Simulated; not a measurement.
# As2Mg2Na2GaMn3N, r2SCAN: a self-consistent calculation at fixed positions

Program: an electronic-structure code (development build), plane waves with its own PAW datasets. The cell is a stack of two films. It was generated, and needn't be a real material.

## Input

Lengths are in Å, energies in eV and positions fractional. Keys for the starting density, mixing and convergence are left out.

```yaml
crystal:
  lattice:
    - [6.489019, -0.056524, -0.043397]
    - [-0.037176, 4.168393, -0.008633]
    - [-0.057177, -0.017293, 8.284462]
  atoms:
    - { symbol: As, position: [0.205243, 0.963937, 0.479901] }
    - { symbol: As, position: [0.796086, 0.493924, 0.160545] }
    - { symbol: Mg, position: [0.001996, 0.435413, 0.471408] }
    - { symbol: Mg, position: [0.985974, 0.933542, 0.171437] }
    - { symbol: Na, position: [0.60195, 0.980544, 0.464238] }
    - { symbol: Na, position: [0.354634, 0.511046, 0.150965] }
    - { symbol: Ga, position: [0.589848, 0.19718, 0.855497] }
    - { symbol: Mn, position: [0.84405, 0.710538, 0.736685], spin: 4.5 }
    - { symbol: Mn, position: [0.321313, 0.651366, 0.723271], spin: 4.5 }
    - { symbol: Mn, position: [0.059677, 0.194079, 0.865262], spin: 4.5 }
    - { symbol: "N", position: [0.082646, 0.688335, 0.855085] }
kpoints:
  mp_grid: { grid: [3, 4, 2], shift: [0.5, 0.0, 0.0] }
magnetization:
  spin_polarized: true
scf:
  occupations: { method: fermi_dirac, width: 0.044 }
hamiltonian:
  pseudopotentials: { kind: paw }
  xc: r2scan
basis:
  ecutwfc: 500
```

## Result

- Free energy: -32446.8887 eV per cell, -2949.7172 eV per atom (its zero depends on the PAW datasets)
- Energy extrapolated to zero smearing: -32446.8814 eV per cell
- Valence electrons: 131
- k-points at the start of the run: 14
- Spin: collinear
- Total spin moment of the cell: about 4.5 μB

Electrons near each atom are the smooth valence density's integral over a sphere (radii in Å: As 1.40, Mg 1.40, Na 1.40, Ga 1.40, Mn 1.40, N 1.02). The spheres may overlap, only waves up to 11 Å⁻¹ are summed, and the values aren't ionic charges. The spin moments are the program's own, from other spheres that don't overlap.

| Atom | Electrons | Spin moment, μB |
|---|---|---|
| As 1 | 14.27 | 0.02 |
| As 2 | 14.20 | 0.01 |
| Mg 3 | 9.14 | -0.01 |
| Mg 4 | 9.22 | 0.01 |
| Na 5 | 8.33 | 0.01 |
| Na 6 | 8.24 | 0.01 |
| Ga 7 | 11.80 | -0.04 |
| Mn 8 | 14.49 | 3.19 |
| Mn 9 | 14.28 | 3.48 |
| Mn 10 | 14.21 | -3.53 |
| N 11 | 5.01 | 0.00 |

Long-wave Fourier components of the smooth valence density, as its integral over the cell times exp(-iG·r), in electrons:

| h k l | d, Å | Re | Im |
|---|---|---|---|
| 0 0 1 | 8.284 | 1.69 | 19.6 |
| 1 0 0 | 6.488 | 22.5 | -2.74 |
| 1 0 -1 | 5.142 | -4.77 | 12.7 |
| 1 0 1 | 5.074 | 9.08 | 10.4 |
| 0 1 0 | 4.168 | -4.44 | 7.89 |
| 0 0 2 | 4.142 | -14.5 | 4.75 |
| 0 1 -1 | 3.730 | -8.00 | -14.7 |
| 0 1 1 | 3.717 | -17.8 | -9.57 |
| 1 -1 0 | 3.535 | -5.13 | -9.03 |
| 1 0 -2 | 3.513 | -5.85 | -12.0 |
| 1 1 0 | 3.479 | 3.79 | -3.20 |
| 1 0 2 | 3.470 | 4.15 | -8.01 |
| 1 -1 -1 | 3.256 | 20.0 | 4.11 |
| 1 -1 1 | 3.247 | 6.53 | -5.39 |

This state isn't known to be the ground state.
